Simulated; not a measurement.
# YVK2Br6, PBE +U: a self-consistent calculation at fixed positions

Program: an electronic-structure code (development build), plane waves with its own PAW datasets. The cell is a crystal's, with a point defect. It was generated, and needn't be a real material.

## Input

Lengths are in Å, energies in eV and positions fractional. Keys for the starting density, mixing and convergence are left out.

```yaml
crystal:
  lattice:
    - [3.986919, 6.719484, -0.058069]
    - [-3.502428, 6.439763, 0.151612]
    - [-0.175057, 0.045089, 6.244653]
  atoms:
    - { symbol: "Y", position: [0.998834, 0.002741, 0.98787] }
    - { symbol: V, position: [0.008357, 0.979085, 0.496869], spin: 2.0 }
    - { symbol: K, position: [0.332739, 0.340352, 0.751601] }
    - { symbol: K, position: [0.671481, 0.675391, 0.252088] }
    - { symbol: Br, position: [0.168173, 0.157268, 0.259907] }
    - { symbol: Br, position: [0.850503, 0.308338, 0.758885] }
    - { symbol: Br, position: [0.696379, 0.143834, 0.245814] }
    - { symbol: Br, position: [0.830221, 0.846664, 0.744543] }
    - { symbol: Br, position: [0.177236, 0.674703, 0.259482] }
    - { symbol: Br, position: [0.315276, 0.837377, 0.750351] }
kpoints:
  mp_grid: { grid: [3, 3, 3], shift: [0.0, 0.0, 0.5] }
magnetization:
  spin_polarized: true
scf:
  occupations: { method: fermi_dirac }
  lower_state_search: "off"
hamiltonian:
  pseudopotentials: { kind: paw }
  xc: pbe
  hubbard:
    projectors: all-electron-ortho-atomic
    sites: [{ species: V, l: d, u_eff: 3.77 }]
total_charge: 1
basis:
  ecutwfc: 420
```

## Result

- Free energy: -26553.4272 eV per cell, -2655.3427 eV per atom (its zero depends on the PAW datasets)
- Energy extrapolated to zero smearing: -26553.4272 eV per cell
- Valence electrons: 83
- k-points at the start of the run: 14
- Spin: collinear
- Total spin moment of the cell: about 3.0 μB

Electrons near each atom are the smooth valence density's integral over a sphere (radii in Å: Y 1.40, V 1.40, K 1.40, Br 1.40). The spheres may overlap, only waves up to 11 Å⁻¹ are summed, and the values aren't ionic charges. The spin moments are the program's own, from other spheres that don't overlap.

| Atom | Electrons | Spin moment, μB |
|---|---|---|
| Y 1 | 9.27 | 0.01 |
| V 2 | 12.02 | 2.46 |
| K 3 | 7.76 | 0.00 |
| K 4 | 7.76 | 0.00 |
| Br 5 | 6.13 | -0.01 |
| Br 6 | 6.29 | -0.01 |
| Br 7 | 6.18 | 0.00 |
| Br 8 | 6.17 | 0.00 |
| Br 9 | 6.21 | 0.00 |
| Br 10 | 6.18 | 0.00 |

Eigenvalues of the Hubbard occupation matrices (spin up; spin down):

- V 2 3d: 0.18 0.19 0.95 0.99 0.99; 0.03 0.03 0.04 0.13 0.14

Long-wave Fourier components of the smooth valence density, as its integral over the cell times exp(-iG·r), in electrons:

| h k l | d, Å | Re | Im |
|---|---|---|---|
| 1 0 0 | 6.708 | 20.8 | -0.84 |
| 1 1 0 | 6.565 | 20.6 | 1.28 |
| 0 1 0 | 6.291 | 21.2 | 1.78 |
| 0 0 1 | 6.237 | -3.03 | 0.40 |
| 1 0 -1 | 4.667 | -6.91 | 0.63 |
| 1 1 1 | 4.562 | -6.46 | 0.07 |
| 0 1 1 | 4.559 | 1.56 | -2.21 |
| 1 1 -1 | 4.483 | 1.47 | -2.07 |
| 1 0 1 | 4.475 | 0.90 | 1.71 |
| 0 1 -1 | 4.309 | -7.34 | -1.98 |
| 2 1 0 | 3.905 | 20.3 | -1.55 |
| 1 -1 0 | 3.732 | 20.0 | 0.86 |
| 1 2 0 | 3.658 | 19.6 | 1.12 |
| 2 0 0 | 3.354 | -2.83 | 0.21 |

This state isn't known to be the ground state.
